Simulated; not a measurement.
# K2CeF6Na, PBE: a self-consistent calculation at fixed positions

Program: an electronic-structure code (development build), plane waves with its own PAW datasets. The cell is a known structure type with other elements put in, then strained and with its atoms displaced. It was generated, and needn't be a real material.

## Input

Lengths are in Å, energies in eV and positions fractional. Keys for the starting density, mixing and convergence are left out.

```yaml
crystal:
  lattice:
    - [0.030443, 4.446918, 4.483748]
    - [4.391596, 0.005421, 4.50877]
    - [4.355479, 4.435823, 0.041538]
  atoms:
    - { symbol: K, position: [0.258803, 0.268659, 0.249751] }
    - { symbol: K, position: [0.735992, 0.755658, 0.757431] }
    - { symbol: Ce, position: [0.981533, 0.015367, 0.989854] }
    - { symbol: F, position: [0.790417, 0.229352, 0.233842] }
    - { symbol: F, position: [0.251953, 0.771086, 0.234323] }
    - { symbol: F, position: [0.22689, 0.771603, 0.749128] }
    - { symbol: F, position: [0.78125, 0.232882, 0.748427] }
    - { symbol: F, position: [0.249042, 0.259, 0.73123] }
    - { symbol: F, position: [0.769893, 0.774413, 0.227229] }
    - { symbol: Na, position: [0.512411, 0.457963, 0.500712] }
kpoints:
  mp_grid: { grid: [4, 4, 4], shift: [0.0, 0.5, 0.0] }
magnetization:
  spin_polarized: false
scf:
  occupations: { method: fermi_dirac }
  lower_state_search: "off"
hamiltonian:
  pseudopotentials: { kind: paw }
  xc: pbe
basis:
  ecutwfc: 420
```

## Result

- Free energy: -16000.8203 eV per cell, -1600.0820 eV per atom (its zero depends on the PAW datasets)
- Energy extrapolated to zero smearing: -16000.7025 eV per cell
- Valence electrons: 81
- k-points at the start of the run: 32
- Spin: not polarised

Electrons near each atom are the smooth valence density's integral over a sphere (radii in Å: K 1.40, Ce 1.40, F 0.96, Na 1.40). The spheres may overlap, only waves up to 11 Å⁻¹ are summed, and the values aren't ionic charges.

| Atom | Electrons |
|---|---|
| K 1 | 7.80 |
| K 2 | 7.80 |
| Ce 3 | 10.11 |
| F 4 | 6.78 |
| F 5 | 6.70 |
| F 6 | 6.73 |
| F 7 | 6.80 |
| F 8 | 6.72 |
| F 9 | 6.76 |
| Na 10 | 8.51 |

Long-wave Fourier components of the smooth valence density, as its integral over the cell times exp(-iG·r), in electrons:

| h k l | d, Å | Re | Im |
|---|---|---|---|
| 1 1 1 | 5.137 | 3.05 | -0.98 |
| 0 1 0 | 5.129 | 4.05 | -2.80 |
| 1 0 0 | 5.090 | 4.04 | 1.04 |
| 0 0 1 | 5.073 | 2.07 | 0.63 |
| 1 1 0 | 4.475 | 14.8 | 2.19 |
| 1 0 1 | 4.439 | 14.5 | 2.34 |
| 0 1 1 | 4.358 | 14.6 | 3.19 |
| 2 1 1 | 3.157 | 10.9 | 3.32 |
| 1 2 1 | 3.146 | 10.4 | 2.00 |
| 0 1 -1 | 3.146 | 11.1 | 3.20 |
| 1 -1 0 | 3.112 | 11.3 | 1.83 |
| 1 1 2 | 3.108 | 10.6 | 1.47 |
| 1 0 -1 | 3.099 | 11.2 | 1.69 |
| 2 2 1 | 2.704 | -7.04 | -1.10 |

This state isn't known to be the ground state.
